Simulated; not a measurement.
# Ta4Eu2, PBE: a self-consistent calculation at fixed positions

Program: an electronic-structure code (development build), plane waves with its own PAW datasets. The cell is a known structure type with other elements put in, at an estimated volume. It was generated, and needn't be a real material.

## Input

Lengths are in Å, energies in eV and positions fractional. Keys for the starting density, mixing and convergence are left out.

```yaml
crystal:
  lattice:
    - [0.0, 3.876129, 3.876129]
    - [3.876129, 0.0, 3.876129]
    - [3.876129, 3.876129, 0.0]
  atoms:
    - { symbol: Ta, position: [0.625, 0.625, 0.625] }
    - { symbol: Ta, position: [0.125, 0.625, 0.625] }
    - { symbol: Ta, position: [0.625, 0.625, 0.125] }
    - { symbol: Ta, position: [0.625, 0.125, 0.625] }
    - { symbol: Eu, position: [0.0, 0.0, 0.0] }
    - { symbol: Eu, position: [0.25, 0.25, 0.25] }
kpoints:
  mp_grid: { grid: [4, 4, 4], shift: [0.0, 0.0, 0.0] }
magnetization:
  spin_polarized: false
scf:
  occupations: { method: fermi_dirac, width: 0.0698 }
  lower_state_search: "off"
hamiltonian:
  pseudopotentials: { kind: paw }
  xc: pbe
basis:
  ecutwfc: 420
```

## Result

- Free energy: -57245.8350 eV per cell, -9540.9725 eV per atom (its zero depends on the PAW datasets)
- Energy extrapolated to zero smearing: -57245.4546 eV per cell
- Valence electrons: 86
- k-points at the start of the run: 8
- Spin: not polarised

Electrons near each atom are the smooth valence density's integral over a sphere (radii in Å: Ta 1.40, Eu 1.40). The spheres may overlap, only waves up to 11 Å⁻¹ are summed, and the values aren't ionic charges.

| Atom | Electrons |
|---|---|
| Ta 1 | 11.59 |
| Ta 2 | 11.59 |
| Ta 3 | 11.59 |
| Ta 4 | 11.59 |
| Eu 5 | 15.02 |
| Eu 6 | 15.02 |

Long-wave Fourier components of the smooth valence density, as its integral over the cell times exp(-iG·r), in electrons:

| h k l | d, Å | Re | Im |
|---|---|---|---|
| 0 1 0 | 4.476 | -0.54 | 0.54 |
| 1 0 0 | 4.476 | -0.54 | 0.54 |
| 0 0 1 | 4.476 | -0.54 | 0.54 |
| 1 1 1 | 4.476 | -0.54 | -0.54 |
| 1 -1 0 | 2.741 | 17.7 | 0.00 |
| 0 1 -1 | 2.741 | 17.7 | 0.00 |
| 1 0 -1 | 2.741 | 17.7 | 0.00 |
| 1 2 1 | 2.741 | 17.7 | 0.00 |
| 2 1 1 | 2.741 | 17.7 | 0.00 |
| 1 1 2 | 2.741 | 17.7 | 0.00 |
| 0 2 1 | 2.337 | 13.8 | 13.8 |
| 1 2 0 | 2.337 | 13.8 | 13.8 |
| 1 -1 1 | 2.337 | 13.8 | -13.8 |
| 1 -1 -1 | 2.337 | 13.8 | 13.8 |

This state isn't known to be the ground state.
